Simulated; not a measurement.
# H12, r2SCAN: a self-consistent calculation at fixed positions

Program: an electronic-structure code (development build), plane waves with its own PAW datasets. The cell is a known structure type with other elements put in, at an estimated volume. It was generated, and needn't be a real material.

## Input

Lengths are in Å, energies in eV and positions fractional. Keys for the starting density, mixing and convergence are left out.

```yaml
crystal:
  lattice:
    - [4.955404, 0.0, 0.0]
    - [-2.477702, 4.291513, 0.0]
    - [-2.477702, 1.430504, 4.22946]
  atoms:
    - { symbol: H, position: [0.0104, 0.9896, 0.6781] }
    - { symbol: H, position: [0.0104, 0.3427, 0.6781] }
    - { symbol: H, position: [0.6573, 0.9896, 0.6781] }
    - { symbol: H, position: [0.9896, 0.0104, 0.3219] }
    - { symbol: H, position: [0.3427, 0.0104, 0.3219] }
    - { symbol: H, position: [0.9896, 0.6573, 0.3219] }
    - { symbol: H, position: [0.2206, 0.7794, 0.0735] }
    - { symbol: H, position: [0.2206, 0.3677, 0.0735] }
    - { symbol: H, position: [0.6323, 0.7794, 0.0735] }
    - { symbol: H, position: [0.7794, 0.2206, 0.9265] }
    - { symbol: H, position: [0.3677, 0.2206, 0.9265] }
    - { symbol: H, position: [0.7794, 0.6323, 0.9265] }
kpoints:
  mp_grid: { grid: [5, 5, 4], shift: [0.5, 0.5, 0.0] }
magnetization:
  spin_polarized: false
scf:
  occupations: { method: cold, width: 0.0111 }
  lower_state_search: "off"
hamiltonian:
  pseudopotentials: { kind: paw }
  xc: r2scan
basis:
  ecutwfc: 500
```

## Result

- Free energy: -172.6903 eV per cell, -14.3909 eV per atom (its zero depends on the PAW datasets)
- Energy extrapolated to zero smearing: -172.6903 eV per cell
- Valence electrons: 12
- k-points at the start of the run: 33
- Spin: not polarised

Electrons near each atom are the smooth valence density's integral over a sphere (radii in Å: H 0.66). The spheres may overlap, only waves up to 11 Å⁻¹ are summed, and the values aren't ionic charges.

| Atom | Electrons |
|---|---|
| H 1 | 0.44 |
| H 2 | 0.45 |
| H 3 | 0.45 |
| H 4 | 0.44 |
| H 5 | 0.45 |
| H 6 | 0.45 |
| H 7 | 0.43 |
| H 8 | 0.43 |
| H 9 | 0.43 |
| H 10 | 0.43 |
| H 11 | 0.43 |
| H 12 | 0.43 |

Long-wave Fourier components of the smooth valence density, as its integral over the cell times exp(-iG·r), in electrons:

| h k l | d, Å | Re | Im |
|---|---|---|---|
| 0 0 1 | 4.229 | 1.97 | 0.00 |
| 1 -1 -1 | 4.065 | 1.67 | 0.00 |
| 0 1 0 | 4.065 | 1.60 | 0.00 |
| 1 0 0 | 4.065 | 1.60 | 0.00 |
| 0 1 1 | 3.555 | 0.35 | 0.00 |
| 1 0 -1 | 3.555 | 0.35 | 0.00 |
| 1 -1 0 | 3.555 | 0.32 | 0.00 |
| 0 1 -1 | 2.551 | -1.90 | 0.00 |
| 1 0 1 | 2.551 | -1.90 | 0.00 |
| 1 -1 -2 | 2.551 | -1.93 | 0.00 |
| 1 -2 -1 | 2.478 | -0.77 | 0.00 |
| 1 1 0 | 2.478 | -0.83 | 0.00 |
| 2 -1 -1 | 2.478 | -0.77 | 0.00 |
| 0 1 2 | 2.184 | -0.49 | 0.00 |

This state isn't known to be the ground state.
